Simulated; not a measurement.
# Sn4O6, PBE: a self-consistent calculation at fixed positions

Program: an electronic-structure code (development build), plane waves with its own PAW datasets. The cell is a known structure type with other elements put in, then strained and with its atoms displaced. It was generated, and needn't be a real material.

## Input

Lengths are in Å, energies in eV and positions fractional. Keys for the starting density, mixing and convergence are left out.

```yaml
crystal:
  lattice:
    - [2.660752, 4.586933, -0.005407]
    - [-2.637404, 4.573453, 0.008401]
    - [-0.019954, -3.051939, 4.66855]
  atoms:
    - { symbol: Sn, position: [0.373174, 0.341471, 0.071145] }
    - { symbol: Sn, position: [0.163988, 0.120671, 0.444028] }
    - { symbol: Sn, position: [0.601769, 0.647662, 0.914211] }
    - { symbol: Sn, position: [0.871549, 0.865449, 0.576199] }
    - { symbol: O, position: [0.542843, 0.947651, 0.725852] }
    - { symbol: O, position: [0.294254, 0.529061, 0.785951] }
    - { symbol: O, position: [0.897178, 0.287536, 0.736962] }
    - { symbol: O, position: [0.520463, 0.001516, 0.23831] }
    - { symbol: O, position: [0.726735, 0.433959, 0.227828] }
    - { symbol: O, position: [0.030558, 0.762252, 0.239677] }
kpoints:
  mp_grid: { grid: [4, 4, 4], shift: [0.5, 0.0, 0.5] }
magnetization:
  spin_polarized: false
scf:
  occupations: { method: fermi_dirac }
  lower_state_search: "off"
hamiltonian:
  pseudopotentials: { kind: paw }
  xc: pbe
basis:
  ecutwfc: 420
```

## Result

- Free energy: -27490.7298 eV per cell, -2749.0730 eV per atom (its zero depends on the PAW datasets)
- Energy extrapolated to zero smearing: -27490.6727 eV per cell
- Valence electrons: 92
- k-points at the start of the run: 32
- Spin: not polarised

Electrons near each atom are the smooth valence density's integral over a sphere (radii in Å: Sn 1.40, O 0.95). The spheres may overlap, only waves up to 11 Å⁻¹ are summed, and the values aren't ionic charges.

| Atom | Electrons |
|---|---|
| Sn 1 | 12.98 |
| Sn 2 | 12.82 |
| Sn 3 | 13.51 |
| Sn 4 | 12.81 |
| O 5 | 5.87 |
| O 6 | 6.00 |
| O 7 | 5.83 |
| O 8 | 5.91 |
| O 9 | 5.85 |
| O 10 | 5.80 |

Long-wave Fourier components of the smooth valence density, as its integral over the cell times exp(-iG·r), in electrons:

| h k l | d, Å | Re | Im |
|---|---|---|---|
| 0 0 1 | 4.670 | 0.68 | 1.90 |
| 1 0 0 | 4.362 | -5.96 | 1.67 |
| 0 1 0 | 4.356 | 2.01 | 0.79 |
| 1 1 -1 | 4.353 | -1.12 | 0.20 |
| 1 0 -1 | 3.850 | -16.4 | 0.48 |
| 1 1 0 | 3.834 | -6.74 | 0.83 |
| 0 1 -1 | 3.822 | -16.1 | 1.79 |
| 0 1 1 | 2.788 | -24.8 | -2.30 |
| 1 1 -2 | 2.781 | -21.9 | -3.20 |
| 1 0 1 | 2.780 | -23.7 | -1.38 |
| 2 1 -1 | 2.651 | 18.1 | -1.17 |
| 1 -1 0 | 2.649 | 16.6 | -0.18 |
| 1 2 -1 | 2.640 | 18.1 | 0.87 |
| 1 0 -2 | 2.397 | -1.89 | -3.68 |

This state isn't known to be the ground state.
